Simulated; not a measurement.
# Cl4Bi2Ag2S2, PBE: a self-consistent calculation at fixed positions

Program: an electronic-structure code (development build), plane waves with its own PAW datasets. The cell is strained, with displaced atoms. It was generated, and needn't be a real material.

## Input

Lengths are in Å, energies in eV and positions fractional. Keys for the starting density, mixing and convergence are left out.

```yaml
crystal:
  lattice:
    - [4.066466, 0.017494, -0.056212]
    - [2.003029, -7.114375, -0.007109]
    - [0.124909, 0.027024, -8.485446]
  atoms:
    - { symbol: Cl, position: [0.38765, 0.275039, 0.435108] }
    - { symbol: Cl, position: [0.645778, 0.684656, 0.920037] }
    - { symbol: Cl, position: [0.652381, 0.7007, 0.561623] }
    - { symbol: Cl, position: [0.331413, 0.334303, 0.05465] }
    - { symbol: Bi, position: [0.351564, 0.399396, 0.750091] }
    - { symbol: Bi, position: [0.691726, 0.576248, 0.238617] }
    - { symbol: Ag, position: [0.01226, 0.017686, 0.497678] }
    - { symbol: Ag, position: [0.003697, 0.980209, 0.018478] }
    - { symbol: S, position: [0.911352, 0.155446, 0.754706] }
    - { symbol: S, position: [0.04881, 0.822796, 0.264623] }
kpoints:
  mp_grid: { grid: [5, 3, 2], shift: [0.0, 0.0, 0.0] }
magnetization:
  spin_polarized: false
scf:
  occupations: { method: fermi_dirac }
  lower_state_search: "off"
hamiltonian:
  pseudopotentials: { kind: paw }
  xc: pbe
basis:
  ecutwfc: 420
```

## Result

- Free energy: -46101.8743 eV per cell, -4610.1874 eV per atom (its zero depends on the PAW datasets)
- Energy extrapolated to zero smearing: -46101.8735 eV per cell
- Valence electrons: 108
- k-points at the start of the run: 16
- Spin: not polarised

Electrons near each atom are the smooth valence density's integral over a sphere (radii in Å: Cl 1.28, Bi 1.40, Ag 1.40, S 1.32). The spheres may overlap, only waves up to 11 Å⁻¹ are summed, and the values aren't ionic charges.

| Atom | Electrons |
|---|---|
| Cl 1 | 6.19 |
| Cl 2 | 6.17 |
| Cl 3 | 6.16 |
| Cl 4 | 6.21 |
| Bi 5 | 12.62 |
| Bi 6 | 12.55 |
| Ag 7 | 18.04 |
| Ag 8 | 17.97 |
| S 9 | 5.40 |
| S 10 | 5.39 |

Long-wave Fourier components of the smooth valence density, as its integral over the cell times exp(-iG·r), in electrons:

| h k l | d, Å | Re | Im |
|---|---|---|---|
| 0 0 1 | 8.483 | 0.31 | -1.44 |
| 0 1 0 | 7.123 | 9.53 | -0.92 |
| 0 1 -1 | 5.471 | -15.5 | 4.94 |
| 0 1 1 | 5.439 | 8.90 | 2.73 |
| 0 0 2 | 4.241 | 15.3 | -2.42 |
| 1 0 0 | 3.918 | 15.4 | 1.09 |
| 1 1 0 | 3.900 | 24.1 | 0.19 |
| 0 1 -2 | 3.654 | 35.1 | 1.45 |
| 0 1 2 | 3.635 | 37.0 | -0.47 |
| 1 0 1 | 3.597 | 8.22 | -4.28 |
| 1 1 1 | 3.579 | -7.97 | 2.78 |
| 0 2 0 | 3.561 | 19.3 | 0.54 |
| 1 0 -1 | 3.518 | -7.05 | 4.74 |
| 1 1 -1 | 3.510 | 8.88 | 3.49 |

This state isn't known to be the ground state.
